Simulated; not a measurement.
# Zr4Ga8, PBE: a self-consistent calculation at fixed positions

Program: an electronic-structure code (development build), plane waves with its own PAW datasets. The cell is a known structure type with other elements put in, at an estimated volume. It was generated, and needn't be a real material.

## Input

Lengths are in Å, energies in eV and positions fractional. Keys for the starting density, mixing and convergence are left out.

```yaml
crystal:
  lattice:
    - [6.698646, 0.0, 0.0]
    - [0.0, 7.729126, 0.0]
    - [0.0, 0.0, 4.078764]
  atoms:
    - { symbol: Zr, position: [0.01, 0.11, 0.25] }
    - { symbol: Zr, position: [0.99, 0.89, 0.75] }
    - { symbol: Zr, position: [0.51, 0.39, 0.25] }
    - { symbol: Zr, position: [0.49, 0.61, 0.75] }
    - { symbol: Ga, position: [0.01, 0.43, 0.25] }
    - { symbol: Ga, position: [0.99, 0.57, 0.75] }
    - { symbol: Ga, position: [0.51, 0.07, 0.25] }
    - { symbol: Ga, position: [0.49, 0.93, 0.75] }
    - { symbol: Ga, position: [0.246, 0.742, 0.25] }
    - { symbol: Ga, position: [0.754, 0.258, 0.75] }
    - { symbol: Ga, position: [0.746, 0.758, 0.25] }
    - { symbol: Ga, position: [0.254, 0.242, 0.75] }
kpoints:
  mp_grid: { grid: [3, 3, 5], shift: [0.0, 0.0, 0.5] }
magnetization:
  spin_polarized: false
scf:
  occupations: { method: fermi_dirac }
  lower_state_search: "off"
hamiltonian:
  pseudopotentials: { kind: paw }
  xc: pbe
basis:
  ecutwfc: 420
```

## Result

- Free energy: -46996.8710 eV per cell, -3916.4059 eV per atom (its zero depends on the PAW datasets)
- Energy extrapolated to zero smearing: -46996.7295 eV per cell
- Valence electrons: 152
- k-points at the start of the run: 12
- Spin: not polarised

Electrons near each atom are the smooth valence density's integral over a sphere (radii in Å: Zr 1.40, Ga 1.40). The spheres may overlap, only waves up to 11 Å⁻¹ are summed, and the values aren't ionic charges.

| Atom | Electrons |
|---|---|
| Zr 1 | 10.35 |
| Zr 2 | 10.35 |
| Zr 3 | 10.35 |
| Zr 4 | 10.35 |
| Ga 5 | 12.38 |
| Ga 6 | 12.38 |
| Ga 7 | 12.38 |
| Ga 8 | 12.38 |
| Ga 9 | 12.09 |
| Ga 10 | 12.09 |
| Ga 11 | 12.09 |
| Ga 12 | 12.09 |

Long-wave Fourier components of the smooth valence density, as its integral over the cell times exp(-iG·r), in electrons:

| h k l | d, Å | Re | Im |
|---|---|---|---|
| 1 1 0 | 5.062 | -12.4 | 0.00 |
| 1 -1 0 | 5.062 | -12.4 | 0.00 |
| 0 2 0 | 3.865 | -9.19 | 0.00 |
| 0 1 1 | 3.607 | 4.44 | 0.00 |
| 0 1 -1 | 3.607 | -4.44 | 0.00 |
| 2 0 0 | 3.349 | 26.6 | 0.00 |
| 1 2 0 | 3.347 | -3.65 | 0.00 |
| 1 -2 0 | 3.347 | 3.65 | 0.00 |
| 1 1 1 | 3.176 | 2.81 | 0.00 |
| 1 1 -1 | 3.176 | -2.81 | 0.00 |
| 1 -1 1 | 3.176 | 2.81 | 0.00 |
| 1 -1 -1 | 3.176 | -2.81 | 0.00 |
| 2 1 0 | 3.073 | -2.13 | 0.00 |
| 2 -1 0 | 3.073 | 2.13 | 0.00 |

This state isn't known to be the ground state.
